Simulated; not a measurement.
# IrCe2In7, r2SCAN: a self-consistent calculation at fixed positions

Program: an electronic-structure code (development build), plane waves with its own PAW datasets. The cell is a crystal's, with a point defect. It was generated, and needn't be a real material.

## Input

Lengths are in Å, energies in eV and positions fractional. Keys for the starting density, mixing and convergence are left out.

```yaml
crystal:
  lattice:
    - [4.474883, -0.057469, -0.064008]
    - [-0.057469, 4.792229, 0.06119]
    - [-0.167111, 0.159755, 12.146103]
  atoms:
    - { symbol: Ir, position: [0.986823, 0.965681, 0.486204] }
    - { symbol: Ce, position: [0.064538, 0.037554, 0.80242] }
    - { symbol: Ce, position: [0.037821, 0.048657, 0.200212] }
    - { symbol: In, position: [0.413361, 0.991698, 0.009206] }
    - { symbol: In, position: [0.030309, 0.564411, 0.967003] }
    - { symbol: In, position: [0.023618, 0.514361, 0.635459] }
    - { symbol: In, position: [0.367976, 0.999317, 0.607006] }
    - { symbol: In, position: [0.959295, 0.492552, 0.348864] }
    - { symbol: In, position: [0.541236, 0.027941, 0.386536] }
    - { symbol: In, position: [0.493142, 0.454361, 0.179426] }
kpoints:
  mp_grid: { grid: [4, 4, 2], shift: [0.0, 0.5, 0.5] }
magnetization:
  spin_polarized: false
scf:
  occupations: { method: fermi_dirac, width: 0.0195 }
  lower_state_search: standard
hamiltonian:
  pseudopotentials: { kind: paw }
  xc: r2scan
basis:
  ecutwfc: 500
```

## Result

- Free energy: -64408.5513 eV per cell, -6440.8551 eV per atom (its zero depends on the PAW datasets)
- Energy extrapolated to zero smearing: -64408.5425 eV per cell
- Valence electrons: 132
- k-points at the start of the run: 16
- Spin: not polarised

Electrons near each atom are the smooth valence density's integral over a sphere (radii in Å: Ir 1.40, Ce 1.40, In 1.40). The spheres may overlap, only waves up to 11 Å⁻¹ are summed, and the values aren't ionic charges.

| Atom | Electrons |
|---|---|
| Ir 1 | 16.38 |
| Ce 2 | 9.40 |
| Ce 3 | 9.48 |
| In 4 | 11.62 |
| In 5 | 11.51 |
| In 6 | 11.52 |
| In 7 | 12.01 |
| In 8 | 11.59 |
| In 9 | 11.84 |
| In 10 | 11.60 |

Long-wave Fourier components of the smooth valence density, as its integral over the cell times exp(-iG·r), in electrons:

| h k l | d, Å | Re | Im |
|---|---|---|---|
| 0 0 1 | 12.139 | -14.0 | -12.1 |
| 0 0 2 | 6.070 | 13.1 | -2.97 |
| 0 1 0 | 4.790 | 19.6 | -0.98 |
| 0 1 1 | 4.495 | -20.3 | 5.42 |
| 1 0 0 | 4.473 | 21.9 | -14.8 |
| 0 1 -1 | 4.418 | -8.60 | -5.44 |
| 1 0 -1 | 4.235 | -21.3 | -17.4 |
| 1 0 1 | 4.160 | -1.50 | 4.87 |
| 0 0 3 | 4.046 | 10.3 | 6.25 |
| 0 1 2 | 3.807 | 15.0 | 15.5 |
| 0 1 -2 | 3.715 | 17.5 | 5.47 |
| 1 0 -2 | 3.649 | 13.7 | -13.4 |
| 1 0 2 | 3.554 | -9.22 | 6.44 |
| 1 -1 0 | 3.309 | -16.0 | -16.2 |

This state isn't known to be the ground state.
